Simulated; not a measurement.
# Ni2Zn2, HSE06: a self-consistent calculation at fixed positions

Program: an electronic-structure code (development build), plane waves with its own PAW datasets. The cell is strained, with displaced atoms. It was generated, and needn't be a real material.

## Input

Lengths are in Å, energies in eV and positions fractional. Keys for the starting density, mixing and convergence are left out.

```yaml
crystal:
  lattice:
    - [5.727583, 0.004438, 0.014885]
    - [0.002219, 2.839109, -0.005292]
    - [0.007442, -0.005292, 2.876807]
  atoms:
    - { symbol: Ni, position: [0.990928, 0.053098, 0.005908] }
    - { symbol: Ni, position: [0.486823, 0.9322, 0.919005] }
    - { symbol: Zn, position: [0.189719, 0.531021, 0.475807] }
    - { symbol: Zn, position: [0.767878, 0.522963, 0.557587] }
kpoints:
  mp_grid: { grid: [2, 5, 5], shift: [0, 0, 0] }
magnetization:
  spin_polarized: false
scf:
  occupations: { method: fermi_dirac }
hamiltonian:
  pseudopotentials: { kind: paw }
  xc: hse06
basis:
  ecutwfc: 420
```

## Result

The hybrid ran on the mesh above. Its free energy and density were then corrected to a 3×6×6 mesh, by adding the change that a PBE run showed between the two meshes.

- Free energy: -18313.1415 eV per cell, -4578.2854 eV per atom (its zero depends on the PAW datasets)
- Valence electrons: 60
- k-points at the start of the run: 26
- Spin: not polarised

Electrons near each atom are the smooth valence density's integral over a sphere (radii in Å: Ni 1.38, Zn 1.40). The spheres may overlap, only waves up to 11 Å⁻¹ are summed, and the values aren't ionic charges.

| Atom | Electrons |
|---|---|
| Ni 1 | 18.16 |
| Ni 2 | 17.62 |
| Zn 3 | 11.77 |
| Zn 4 | 11.77 |

Long-wave Fourier components of the smooth valence density, as its integral over the cell times exp(-iG·r), in electrons:

| h k l | d, Å | Re | Im |
|---|---|---|---|
| 1 0 0 | 5.728 | 5.19 | 0.27 |
| 0 0 1 | 2.877 | 9.24 | 7.75 |
| 2 0 0 | 2.864 | 12.5 | -0.12 |
| 0 1 0 | 2.839 | 8.57 | 3.91 |
| 1 0 1 | 2.576 | -5.29 | -7.01 |
| 1 0 -1 | 2.565 | 1.26 | 6.44 |
| 1 1 0 | 2.545 | -2.23 | -9.43 |
| 1 -1 0 | 2.542 | -4.12 | 7.78 |
| 2 0 1 | 2.035 | 28.3 | 9.00 |
| 0 1 -1 | 2.025 | 33.2 | -4.79 |
| 2 0 -1 | 2.024 | 32.2 | 2.57 |
| 2 1 0 | 2.018 | 30.6 | 4.70 |
| 0 1 1 | 2.017 | 28.2 | 1.31 |
| 2 -1 0 | 2.015 | 29.9 | 6.57 |

This state isn't known to be the ground state.
